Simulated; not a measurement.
# O6Pb2TeMg, PBEsol: a self-consistent calculation at fixed positions

Program: an electronic-structure code (development build), plane waves with its own PAW datasets. The cell is disordered. It was generated, and needn't be a real material.

## Input

Lengths are in Å, energies in eV and positions fractional. Keys for the starting density, mixing and convergence are left out.

```yaml
crystal:
  lattice:
    - [6.634478, -0.068786, -0.31299]
    - [-0.665788, 4.136251, 0.14402]
    - [0.07157, 0.249517, 4.971434]
  atoms:
    - { symbol: O, position: [0.722426, 0.923728, 0.246645] }
    - { symbol: O, position: [0.539727, 0.74373, 0.716887] }
    - { symbol: O, position: [0.016582, 0.082904, 0.735683] }
    - { symbol: O, position: [0.890434, 0.779061, 0.003587] }
    - { symbol: O, position: [0.239599, 0.691145, 0.436513] }
    - { symbol: O, position: [0.742379, 0.076325, 0.826344] }
    - { symbol: Pb, position: [0.882108, 0.563725, 0.555412] }
    - { symbol: Pb, position: [0.373433, 0.209779, 0.606657] }
    - { symbol: Te, position: [0.59221, 0.399165, 0.10584] }
    - { symbol: Mg, position: [0.216713, 0.632255, 0.963235] }
kpoints:
  mp_grid: { grid: [3, 5, 4], shift: [0.5, 0.0, 0.5] }
magnetization:
  spin_polarized: false
scf:
  occupations: { method: fermi_dirac }
  lower_state_search: "off"
hamiltonian:
  pseudopotentials: { kind: paw }
  xc: pbesol
basis:
  ecutwfc: 420
```

## Result

- Free energy: -35672.0755 eV per cell, -3567.2076 eV per atom (its zero depends on the PAW datasets)
- Energy extrapolated to zero smearing: -35671.9939 eV per cell
- Valence electrons: 90
- k-points at the start of the run: 30
- Spin: not polarised

Electrons near each atom are the smooth valence density's integral over a sphere (radii in Å: O 0.95, Pb 1.40, Te 1.40, Mg 1.40). The spheres may overlap, only waves up to 11 Å⁻¹ are summed, and the values aren't ionic charges.

| Atom | Electrons |
|---|---|
| O 1 | 5.45 |
| O 2 | 5.48 |
| O 3 | 5.48 |
| O 4 | 5.45 |
| O 5 | 5.52 |
| O 6 | 5.41 |
| Pb 7 | 12.01 |
| Pb 8 | 12.10 |
| Te 9 | 14.05 |
| Mg 10 | 8.83 |

Long-wave Fourier components of the smooth valence density, as its integral over the cell times exp(-iG·r), in electrons:

| h k l | d, Å | Re | Im |
|---|---|---|---|
| 1 0 0 | 6.544 | -5.72 | 8.26 |
| 0 0 1 | 4.961 | 0.84 | 12.1 |
| 0 1 0 | 4.118 | -8.91 | 5.80 |
| 1 0 -1 | 3.991 | -8.84 | 1.64 |
| 1 0 1 | 3.916 | 2.33 | 11.8 |
| 1 -1 0 | 3.785 | 2.02 | -8.53 |
| 0 1 1 | 3.296 | 0.91 | 8.99 |
| 2 0 0 | 3.272 | -6.08 | 2.80 |
| 1 1 0 | 3.248 | 3.61 | 14.3 |
| 1 -1 -1 | 3.136 | 6.87 | 3.33 |
| 0 1 -1 | 3.055 | -4.19 | -3.65 |
| 1 -1 1 | 2.896 | -2.27 | 5.88 |
| 2 -1 0 | 2.802 | -1.23 | 9.93 |
| 1 1 1 | 2.783 | 21.5 | 4.74 |

This state isn't known to be the ground state.
